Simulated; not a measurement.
# Ir3V, PBE +U: a self-consistent calculation at fixed positions

Program: an electronic-structure code (development build), plane waves with its own PAW datasets. The cell is a known structure type with other elements put in, at an estimated volume. It was generated, and needn't be a real material.

## Input

Lengths are in Å, energies in eV and positions fractional. Keys for the starting density, mixing and convergence are left out.

```yaml
crystal:
  lattice:
    - [3.779584, 0.0, 0.0]
    - [0.0, 3.779584, 0.0]
    - [0.0, 0.0, 3.779584]
  atoms:
    - { symbol: Ir, position: [0.0, 0.5, 0.5], spin: 1.0 }
    - { symbol: Ir, position: [0.5, 0.0, 0.5], spin: 1.0 }
    - { symbol: Ir, position: [0.5, 0.5, 0.0], spin: 1.0 }
    - { symbol: V, position: [0.0, 0.0, 0.0], spin: 2.0 }
kpoints:
  mp_grid: { grid: [5, 5, 5], shift: [0.0, 0.0, 0.0] }
magnetization:
  spin_polarized: true
  magnetic_field: -290.24
scf:
  occupations: { method: tetrahedron }
hamiltonian:
  pseudopotentials: { kind: paw }
  xc: pbe
  hubbard:
    projectors: all-electron-ortho-atomic
    sites:
      - { species: Ir, l: d, u_eff: 2.03 }
      - { species: V, l: d, u_eff: 3.73 }
basis:
  ecutwfc: 420
```

## Result

- Free energy: -38711.0747 eV per cell, -9677.7687 eV per atom (its zero depends on the PAW datasets)
- Valence electrons: 64
- k-points at the start of the run: 10
- Spin: collinear
- Total spin moment of the cell: about -1.2 μB

Electrons near each atom are the smooth valence density's integral over a sphere (radii in Å: Ir 1.40, V 1.40). The spheres may overlap, only waves up to 11 Å⁻¹ are summed, and the values aren't ionic charges. The spin moments are the program's own, from other spheres that don't overlap.

| Atom | Electrons | Spin moment, μB |
|---|---|---|
| Ir 1 | 16.38 | 0.32 |
| Ir 2 | 16.38 | 0.32 |
| Ir 3 | 16.38 | 0.32 |
| V 4 | 12.58 | -1.91 |

Long-wave Fourier components of the smooth valence density, as its integral over the cell times exp(-iG·r), in electrons:

| h k l | d, Å | Re | Im |
|---|---|---|---|
| 0 0 1 | 3.780 | -2.38 | 0.00 |
| 0 1 0 | 3.780 | -2.38 | 0.00 |
| 1 0 0 | 3.780 | -2.38 | 0.00 |
| 0 1 1 | 2.673 | -1.20 | 0.00 |
| 0 1 -1 | 2.673 | -1.20 | 0.00 |
| 1 0 1 | 2.673 | -1.20 | 0.00 |
| 1 0 -1 | 2.673 | -1.20 | 0.00 |
| 1 1 0 | 2.673 | -1.20 | 0.00 |
| 1 -1 0 | 2.673 | -1.20 | 0.00 |
| 1 1 1 | 2.182 | 26.0 | 0.00 |
| 1 1 -1 | 2.182 | 26.0 | 0.00 |
| 1 -1 1 | 2.182 | 26.0 | 0.00 |
| 1 -1 -1 | 2.182 | 26.0 | 0.00 |
| 0 0 2 | 1.890 | 20.6 | 0.00 |

This state isn't known to be the ground state.
